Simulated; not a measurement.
# CuO2Ca2Br2, r2SCAN with spin-orbit coupling: a self-consistent calculation at fixed positions

Program: an electronic-structure code (development build), plane waves with its own PAW datasets. The cell is strained, with displaced atoms. It was generated, and needn't be a real material.

## Input

Lengths are in Å, energies in eV and positions fractional. Keys for the starting density, mixing and convergence are left out.

```yaml
crystal:
  lattice:
    - [-0.084265, 3.924237, 0.115157]
    - [3.664676, -0.084265, 0.000225]
    - [1.789705, 1.663462, -8.32092]
  atoms:
    - { symbol: Cu, position: [0.988572, 0.988463, 0.005477], spin: 1, spin_axis: [0.20637, 0.19181, -0.95949] }
    - { symbol: O, position: [0.473069, 0.976824, 0.016099] }
    - { symbol: O, position: [0.982014, 0.518351, 0.983639] }
    - { symbol: Ca, position: [0.419247, 0.395836, 0.185675] }
    - { symbol: Ca, position: [0.611982, 0.61039, 0.812343] }
    - { symbol: Br, position: [0.164152, 0.126593, 0.661474] }
    - { symbol: Br, position: [0.853226, 0.760269, 0.335779] }
kpoints:
  mp_grid: { grid: [5, 5, 2], shift: [0.5, 0.5, 0.0] }
magnetization:
  noncollinear: true
  spin_orbit: true
scf:
  occupations: { method: fermi_dirac }
hamiltonian:
  pseudopotentials: { kind: paw_fr }
  xc: r2scan
basis:
  ecutwfc: 500
```

## Result

- Free energy: -16996.8183 eV per cell, -2428.1169 eV per atom (its zero depends on the PAW datasets)
- Energy extrapolated to zero smearing: -16996.8028 eV per cell
- Valence electrons: 65
- k-points at the start of the run: 50
- Spin: spinor wavefunctions
- Total spin moment of the cell: about (0.1, 0.1, -0.2) μB

Electrons near each atom are the smooth valence density's integral over a sphere (radii in Å: Cu 1.40, O 0.95, Ca 1.40, Br 1.40). The spheres may overlap, only waves up to 11 Å⁻¹ are summed, and the values aren't ionic charges. The spin moments are the program's own, under a smooth weight round each atom that overlaps its neighbours', so an atom can show some of a neighbour's spin and they needn't add up to the total.

| Atom | Electrons | Spin moment (x, y, z), μB |
|---|---|---|
| Cu 1 | 19.61 | 0.04, 0.04, -0.18 |
| O 2 | 5.75 | 0.01, 0.01, -0.05 |
| O 3 | 5.81 | 0.01, 0.01, -0.05 |
| Ca 4 | 8.59 | 0.00, 0.00, 0.00 |
| Ca 5 | 8.57 | 0.00, 0.00, 0.00 |
| Br 6 | 6.20 | 0.00, 0.00, 0.00 |
| Br 7 | 6.22 | 0.00, 0.00, 0.00 |

Long-wave Fourier components of the smooth valence density, as its integral over the cell times exp(-iG·r), in electrons:

| h k l | d, Å | Re | Im |
|---|---|---|---|
| 0 0 1 | 8.367 | 30.3 | -0.63 |
| 0 0 2 | 4.184 | 12.7 | -1.30 |
| 1 0 0 | 3.865 | 9.58 | 1.67 |
| 1 0 1 | 3.763 | 7.94 | 2.24 |
| 0 1 0 | 3.579 | 8.35 | 3.76 |
| 0 1 1 | 3.576 | 8.29 | 2.59 |
| 1 0 -1 | 3.299 | 10.7 | 0.52 |
| 1 0 2 | 3.118 | 10.1 | 1.77 |
| 0 1 -1 | 3.064 | 11.9 | 1.55 |
| 0 1 2 | 3.058 | 10.1 | -2.90 |
| 0 0 3 | 2.789 | 17.2 | -1.47 |
| 1 -1 0 | 2.736 | 20.1 | -3.77 |
| 1 -1 -1 | 2.632 | 8.47 | -0.33 |
| 1 0 -2 | 2.623 | 25.5 | -1.21 |

This state isn't known to be the ground state.
